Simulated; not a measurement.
# ClCCu2, a composed functional: a self-consistent calculation at fixed positions

Program: an electronic-structure code (development build), plane waves with its own PAW datasets. The cell is a known structure type with other elements put in, at an estimated volume. It was generated, and needn't be a real material.

## Input

Lengths are in Å, energies in eV and positions fractional. Keys for the starting density, mixing and convergence are left out.

```yaml
crystal:
  lattice:
    - [1.659029, 2.873517, 0.0]
    - [-1.659029, 2.873517, 0.0]
    - [0.0, -1.915678, 6.186346]
  atoms:
    - { symbol: Cl, position: [0.0, 0.0001, 0.0001] }
    - { symbol: C, position: [0.5, 0.5, 0.5] }
    - { symbol: Cu, position: [0.2322, 0.2322, 0.6966], spin: 1.0 }
    - { symbol: Cu, position: [0.7678, 0.7678, 0.3034], spin: 1.0 }
kpoints:
  mp_grid: { grid: [6, 6, 3], shift: [0, 0, 0] }
magnetization:
  spin_polarized: true
scf:
  occupations: { method: fermi_dirac }
hamiltonian:
  pseudopotentials: { kind: paw }
  xc:
    exchange: pbe
    correlation: pbe
    exx: { coeff: 0.484, omega: 0.33 }
basis:
  ecutwfc: 420
```

## Result

- Free energy: -14574.3233 eV per cell, -3643.5808 eV per atom (its zero depends on the PAW datasets)
- Energy extrapolated to zero smearing: -14574.3123 eV per cell
- Valence electrons: 49
- k-points at the start of the run: 56
- Spin: collinear
- Total spin moment of the cell: about 1.4 μB

Electrons near each atom are the smooth valence density's integral over a sphere (radii in Å: Cl 1.28, C 1.06, Cu 1.40). The spheres may overlap, only waves up to 11 Å⁻¹ are summed, and the values aren't ionic charges. The spin moments are the program's own, from other spheres that don't overlap.

| Atom | Electrons | Spin moment, μB |
|---|---|---|
| Cl 1 | 6.25 | 0.09 |
| C 2 | 3.31 | 0.72 |
| Cu 3 | 18.27 | 0.15 |
| Cu 4 | 18.27 | 0.15 |

Long-wave Fourier components of the smooth valence density, as its integral over the cell times exp(-iG·r), in electrons:

| h k l | d, Å | Re | Im |
|---|---|---|---|
| 0 0 1 | 6.186 | -9.16 | 0.00 |
| 0 0 2 | 3.093 | -17.1 | 0.00 |
| 0 1 0 | 2.840 | 4.35 | 0.00 |
| 1 0 0 | 2.840 | 4.35 | 0.00 |
| 1 1 -1 | 2.840 | 4.35 | 0.00 |
| 0 1 -1 | 2.745 | -22.3 | 0.00 |
| 1 0 -1 | 2.745 | -22.3 | 0.00 |
| 1 1 0 | 2.745 | -22.3 | 0.00 |
| 0 1 1 | 2.443 | 27.8 | 0.00 |
| 1 0 1 | 2.443 | 27.8 | 0.00 |
| 1 1 -2 | 2.443 | 27.8 | 0.00 |
| 0 1 -2 | 2.272 | 14.1 | 0.00 |
| 1 0 -2 | 2.272 | 14.1 | 0.00 |
| 1 1 1 | 2.272 | 14.1 | 0.00 |

This state isn't known to be the ground state.
